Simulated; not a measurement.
# Ti2Se2Be, r2SCAN with spin-orbit coupling: a self-consistent calculation at fixed positions

Program: an electronic-structure code (development build), plane waves with its own PAW datasets. The cell is a crystal's, with a point defect. It was generated, and needn't be a real material.

## Input

Lengths are in Å, energies in eV and positions fractional. Keys for the starting density, mixing and convergence are left out.

```yaml
crystal:
  lattice:
    - [-2.645056, 0.145544, 2.678594]
    - [2.66614, 0.07404, 2.699678]
    - [-0.071505, 5.57044, 0.219584]
  atoms:
    - { symbol: Ti, position: [0.96418, 0.006078, 0.018992], spin: 1, spin_axis: [0.9802, 0.15533, -0.12282] }
    - { symbol: Ti, position: [0.512477, 0.508167, 0.479118], spin: 1, spin_axis: [0.9802, 0.15533, -0.12282] }
    - { symbol: Se, position: [0.013703, 0.024187, 0.498775] }
    - { symbol: Se, position: [0.471543, 0.494869, 0.999448] }
    - { symbol: Be, position: [0.024599, 0.652473, 0.705088] }
kpoints:
  mp_grid: { grid: [5, 5, 3], shift: [0.0, 0.0, 0.0] }
magnetization:
  noncollinear: true
  spin_orbit: true
scf:
  occupations: { method: fermi_dirac }
hamiltonian:
  pseudopotentials: { kind: paw_fr }
  xc: r2scan
basis:
  ecutwfc: 500
```

## Result

- Free energy: -16050.5748 eV per cell, -3210.1150 eV per atom (its zero depends on the PAW datasets)
- Energy extrapolated to zero smearing: -16050.5224 eV per cell
- Valence electrons: 58
- k-points at the start of the run: 75
- Spin: spinor wavefunctions
- Total spin moment of the cell: about (0.2, 0.0, 0.0) μB

Electrons near each atom are the smooth valence density's integral over a sphere (radii in Å: Ti 1.40, Se 1.40, Be 1.31). The spheres may overlap, only waves up to 11 Å⁻¹ are summed, and the values aren't ionic charges. The spin moments are the program's own, under a smooth weight round each atom that overlaps its neighbours', so an atom can show some of a neighbour's spin and they needn't add up to the total.

| Atom | Electrons | Spin moment (x, y, z), μB |
|---|---|---|
| Ti 1 | 10.98 | 1.23, 0.20, -0.15 |
| Ti 2 | 11.05 | -1.10, -0.17, 0.14 |
| Se 3 | 15.57 | -0.01, 0.00, 0.00 |
| Se 4 | 15.31 | 0.03, 0.00, 0.00 |
| Be 5 | 3.12 | -0.01, 0.00, 0.00 |

Long-wave Fourier components of the smooth valence density, as its integral over the cell times exp(-iG·r), in electrons:

| h k l | d, Å | Re | Im |
|---|---|---|---|
| 0 0 1 | 5.555 | -0.40 | -1.20 |
| 0 1 0 | 3.792 | -0.70 | -1.30 |
| 1 0 0 | 3.756 | 0.95 | -0.84 |
| 1 0 1 | 3.226 | -7.23 | 0.84 |
| 0 1 1 | 3.188 | -7.71 | 0.07 |
| 0 1 -1 | 3.079 | -6.45 | 0.87 |
| 1 0 -1 | 3.009 | -7.85 | -0.50 |
| 0 0 2 | 2.778 | 33.6 | 0.05 |
| 1 1 0 | 2.683 | 32.7 | 0.63 |
| 1 -1 0 | 2.655 | 32.6 | 3.29 |
| 1 1 1 | 2.495 | -0.32 | 4.40 |
| 1 -1 1 | 2.421 | 0.22 | 0.84 |
| 1 -1 -1 | 2.371 | -0.61 | 4.14 |
| 1 1 -1 | 2.343 | 0.32 | 7.32 |

This state isn't known to be the ground state.
